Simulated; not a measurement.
# SmCo5, PBEsol: a self-consistent calculation at fixed positions

Program: an electronic-structure code (development build), plane waves with its own PAW datasets. The cell matches entry 1524132 of the Crystallography Open Database, at 1.028 times its volume per atom.

## Input

Lengths are in Å, energies in eV and positions fractional. Keys for the starting density, mixing and convergence are left out.

```yaml
crystal:
  lattice:
    - [5.048402, 0.0, 0.0]
    - [-2.524201, 4.372045, 0.0]
    - [0.0, 0.0, 4.000773]
  atoms:
    - { symbol: Sm, position: [0.0, 0.0, 0.0] }
    - { symbol: Co, position: [0.3333, 0.6667, 0.0] }
    - { symbol: Co, position: [0.6666, 0.3333, 0.0] }
    - { symbol: Co, position: [0.5, 0.0, 0.5] }
    - { symbol: Co, position: [0.5, 0.5, 0.5] }
    - { symbol: Co, position: [0.0, 0.5, 0.5] }
kpoints:
  mp_grid: { grid: [4, 4, 5], shift: [0.0, 0.0, 0.5] }
magnetization:
  spin_polarized: false
scf:
  occupations: { method: fermi_dirac }
  lower_state_search: "off"
hamiltonian:
  pseudopotentials: { kind: paw }
  xc: pbesol
basis:
  ecutwfc: 420
```

## Result

- Free energy: -33604.7439 eV per cell, -5600.7906 eV per atom (its zero depends on the PAW datasets)
- Energy extrapolated to zero smearing: -33604.2226 eV per cell
- Valence electrons: 101
- k-points at the start of the run: 21
- Spin: not polarised

Electrons near each atom are the smooth valence density's integral over a sphere (radii in Å: Sm 1.40, Co 1.39). The spheres may overlap, only waves up to 11 Å⁻¹ are summed, and the values aren't ionic charges.

| Atom | Electrons |
|---|---|
| Sm 1 | 13.76 |
| Co 2 | 16.82 |
| Co 3 | 16.82 |
| Co 4 | 16.82 |
| Co 5 | 16.82 |
| Co 6 | 16.82 |

Long-wave Fourier components of the smooth valence density, as its integral over the cell times exp(-iG·r), in electrons:

| h k l | d, Å | Re | Im |
|---|---|---|---|
| 0 1 0 | 4.372 | -17.6 | 0.00 |
| 1 0 0 | 4.372 | -17.6 | 0.00 |
| 1 -1 0 | 4.372 | -17.6 | 0.00 |
| 0 0 1 | 4.001 | -3.22 | 0.00 |
| 0 1 1 | 2.951 | 8.49 | 0.00 |
| 0 1 -1 | 2.951 | 8.49 | 0.00 |
| 1 0 1 | 2.951 | 8.48 | 0.00 |
| 1 0 -1 | 2.951 | 8.48 | 0.00 |
| 1 -1 1 | 2.951 | 8.48 | 0.00 |
| 1 -1 -1 | 2.951 | 8.48 | 0.00 |
| 1 1 0 | 2.524 | 18.4 | 0.01 |
| 1 -2 0 | 2.524 | 18.4 | 0.01 |
| 2 -1 0 | 2.524 | 18.4 | 0.01 |
| 0 2 0 | 2.186 | 26.2 | 0.00 |

This state isn't known to be the ground state.
